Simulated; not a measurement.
# Se2ScRb, RPBE: a self-consistent calculation at fixed positions

Program: an electronic-structure code (development build), plane waves with its own PAW datasets. The cell is a known structure type with other elements put in, at an estimated volume, with no exact symmetry. It was generated, and needn't be a real material.

## Input

Lengths are in Å, energies in eV and positions fractional. Keys for the starting density, mixing and convergence are left out.

```yaml
crystal:
  lattice:
    - [2.05969193, 3.5996019, -0.0070025]
    - [-2.06888604, 3.60490962, -0.0004888]
    - [-0.00909494, -2.40957777, 7.69461072]
  atoms:
    - { symbol: Se, position: [0.133366, 0.319257, 0.709539] }
    - { symbol: Se, position: [0.798123, 0.675992, 0.290519] }
    - { symbol: Sc, position: [0.547871, 0.525678, 0.501295] }
    - { symbol: Rb, position: [0.943291, 0.982707, 0.026479] }
kpoints:
  mp_grid: { grid: [5, 5, 3], shift: [0.0, 0.5, 0.0] }
magnetization:
  spin_polarized: false
scf:
  occupations: { method: cold, width: 0.0225 }
  lower_state_search: "off"
hamiltonian:
  pseudopotentials: { kind: paw }
  xc: rpbe
basis:
  ecutwfc: 420
```

## Result

- Free energy: -16369.7993 eV per cell, -4092.4498 eV per atom (its zero depends on the PAW datasets)
- Energy extrapolated to zero smearing: -16369.7993 eV per cell
- Valence electrons: 52
- k-points at the start of the run: 38
- Spin: not polarised

Electrons near each atom are the smooth valence density's integral over a sphere (radii in Å: Se 1.40, Sc 1.40, Rb 1.40). The spheres may overlap, only waves up to 11 Å⁻¹ are summed, and the values aren't ionic charges.

| Atom | Electrons |
|---|---|
| Se 1 | 15.11 |
| Se 2 | 15.13 |
| Sc 3 | 9.45 |
| Rb 4 | 7.53 |

Long-wave Fourier components of the smooth valence density, as its integral over the cell times exp(-iG·r), in electrons:

| h k l | d, Å | Re | Im |
|---|---|---|---|
| 0 0 1 | 7.692 | -9.75 | -1.19 |
| 0 0 2 | 3.846 | -9.48 | -1.88 |
| 1 1 -1 | 3.560 | 2.16 | 7.16 |
| 0 1 0 | 3.544 | -12.5 | 1.54 |
| 1 0 0 | 3.534 | 9.73 | 6.48 |
| 1 1 0 | 3.437 | -12.5 | -6.39 |
| 0 1 -1 | 3.423 | -6.54 | -0.01 |
| 1 0 -1 | 3.421 | -11.6 | -4.53 |
| 1 1 -2 | 3.058 | 28.2 | 4.91 |
| 0 1 1 | 3.048 | 32.3 | -0.98 |
| 1 0 1 | 3.036 | 25.5 | 2.27 |
| 1 1 1 | 2.837 | 4.86 | 5.47 |
| 1 0 -2 | 2.833 | -2.91 | 4.16 |
| 0 1 -2 | 2.829 | 14.8 | 2.76 |

This state isn't known to be the ground state.
